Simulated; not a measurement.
# SbCs2F6, a composed functional: a self-consistent calculation at fixed positions

Program: an electronic-structure code (development build), plane waves with its own PAW datasets. The cell is a known structure type with other elements put in, then strained and with its atoms displaced. It was generated, and needn't be a real material.

## Input

Lengths are in Å, energies in eV and positions fractional. Keys for the starting density, mixing and convergence are left out.

```yaml
crystal:
  lattice:
    - [0.004913, 4.613545, 4.586708]
    - [4.535966, 0.023979, 4.567642]
    - [4.546133, 4.604646, 0.013812]
  atoms:
    - { symbol: Sb, position: [0.003278, 0.007504, 0.995515] }
    - { symbol: Cs, position: [0.245728, 0.252357, 0.261372] }
    - { symbol: Cs, position: [0.74044, 0.746856, 0.76534] }
    - { symbol: F, position: [0.806153, 0.184726, 0.210021] }
    - { symbol: F, position: [0.199927, 0.790558, 0.205868] }
    - { symbol: F, position: [0.210011, 0.795255, 0.804601] }
    - { symbol: F, position: [0.807706, 0.199771, 0.801009] }
    - { symbol: F, position: [0.211033, 0.200154, 0.790367] }
    - { symbol: F, position: [0.79341, 0.805023, 0.209613] }
kpoints:
  mp_grid: { grid: [2, 2, 2], shift: [0, 0, 0] }
magnetization:
  spin_polarized: false
scf:
  occupations: { method: fermi_dirac }
hamiltonian:
  pseudopotentials: { kind: paw }
  xc:
    exchange: pbe
    correlation: pbe
    exx: { coeff: 0.113, omega: 0.277 }
basis:
  ecutwfc: 420
```

## Result

The hybrid ran on the mesh above. Its free energy and density were then corrected to a 4×4×4 mesh, by adding the change that a PBE run showed between the two meshes.

- Free energy: -22684.6250 eV per cell, -2520.5139 eV per atom (its zero depends on the PAW datasets)
- Valence electrons: 75
- k-points at the start of the run: 8
- Spin: not polarised

Electrons near each atom are the smooth valence density's integral over a sphere (radii in Å: Sb 1.40, Cs 1.40, F 0.96). The spheres may overlap, only waves up to 11 Å⁻¹ are summed, and the values aren't ionic charges.

| Atom | Electrons |
|---|---|
| Sb 1 | 15.35 |
| Cs 2 | 6.70 |
| Cs 3 | 6.70 |
| F 4 | 6.85 |
| F 5 | 6.80 |
| F 6 | 6.82 |
| F 7 | 6.84 |
| F 8 | 6.82 |
| F 9 | 6.79 |

Long-wave Fourier components of the smooth valence density, as its integral over the cell times exp(-iG·r), in electrons:

| h k l | d, Å | Re | Im |
|---|---|---|---|
| 1 1 1 | 5.292 | 25.3 | -0.82 |
| 1 0 0 | 5.284 | 23.2 | -0.63 |
| 0 0 1 | 5.271 | 23.0 | 0.04 |
| 0 1 0 | 5.255 | 24.0 | -0.18 |
| 1 0 1 | 4.597 | 15.8 | -0.44 |
| 1 1 0 | 4.570 | 15.4 | -0.68 |
| 0 1 1 | 4.539 | 15.9 | 0.39 |
| 2 1 1 | 3.253 | 9.30 | -0.73 |
| 1 1 2 | 3.235 | 9.26 | -0.23 |
| 0 1 -1 | 3.229 | 8.34 | 0.81 |
| 1 -1 0 | 3.224 | 9.18 | 2.08 |
| 1 0 -1 | 3.222 | 8.04 | 0.58 |
| 1 2 1 | 3.219 | 9.62 | -0.69 |
| 2 1 2 | 2.775 | 6.26 | -0.31 |

This state isn't known to be the ground state.
